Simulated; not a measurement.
# SnSe4Cu2Hg, PBE: a self-consistent calculation at fixed positions

Program: an electronic-structure code (development build), plane waves with its own PAW datasets. The cell matches entry 1531986 of the Crystallography Open Database, at 1.021 times its volume per atom.

## Input

Lengths are in Å, energies in eV and positions fractional. Keys for the starting density, mixing and convergence are left out.

```yaml
crystal:
  lattice:
    - [0.0, 5.869633, 0.0]
    - [5.869633, 0.0, 0.0]
    - [2.934816, 2.934816, -5.748943]
  atoms:
    - { symbol: Sn, position: [0.5, 0.5, 0.0] }
    - { symbol: Se, position: [0.3973, 0.3973, 0.7236] }
    - { symbol: Se, position: [0.6027, 0.1209, 0.2764] }
    - { symbol: Se, position: [0.8791, 0.8791, 0.7236] }
    - { symbol: Se, position: [0.1209, 0.6027, 0.2764] }
    - { symbol: Cu, position: [0.75, 0.25, 0.5] }
    - { symbol: Cu, position: [0.25, 0.75, 0.5] }
    - { symbol: Hg, position: [0.0, 0.0, 0.0] }
kpoints:
  mp_grid: { grid: [4, 4, 3], shift: [0.5, 0.5, 0.0] }
magnetization:
  spin_polarized: false
scf:
  occupations: { method: fermi_dirac, width: 0.1404 }
  lower_state_search: "off"
hamiltonian:
  pseudopotentials: { kind: paw }
  xc: pbe
basis:
  ecutwfc: 420
```

## Result

- Free energy: -54966.4204 eV per cell, -6870.8026 eV per atom (its zero depends on the PAW datasets)
- Energy extrapolated to zero smearing: -54966.3947 eV per cell
- Valence electrons: 136
- k-points at the start of the run: 16
- Spin: not polarised

Electrons near each atom are the smooth valence density's integral over a sphere (radii in Å: Sn 1.40, Se 1.40, Cu 1.40, Hg 1.40). The spheres may overlap, only waves up to 11 Å⁻¹ are summed, and the values aren't ionic charges.

| Atom | Electrons |
|---|---|
| Sn 1 | 12.35 |
| Se 2 | 15.11 |
| Se 3 | 15.11 |
| Se 4 | 15.11 |
| Se 5 | 15.11 |
| Cu 6 | 18.57 |
| Cu 7 | 18.57 |
| Hg 8 | 18.61 |

Long-wave Fourier components of the smooth valence density, as its integral over the cell times exp(-iG·r), in electrons:

| h k l | d, Å | Re | Im |
|---|---|---|---|
| 0 0 1 | 5.749 | -15.4 | 0.00 |
| 1 0 0 | 5.228 | 3.56 | 0.00 |
| 0 1 0 | 5.228 | 3.56 | 0.00 |
| 0 1 1 | 5.228 | 3.56 | 0.00 |
| 1 0 1 | 5.228 | 3.56 | 0.00 |
| 1 1 1 | 4.151 | -7.15 | 0.00 |
| 1 -1 0 | 4.151 | -7.15 | 0.00 |
| 1 1 0 | 3.365 | 53.0 | 45.8 |
| 1 1 2 | 3.365 | 53.0 | -45.8 |
| 1 -1 1 | 3.365 | 53.0 | 45.8 |
| 1 -1 -1 | 3.365 | 53.0 | -45.8 |
| 1 0 -1 | 3.209 | 6.91 | 0.00 |
| 0 1 2 | 3.209 | 6.91 | 0.00 |
| 0 1 -1 | 3.209 | 6.91 | 0.00 |

This state isn't known to be the ground state.
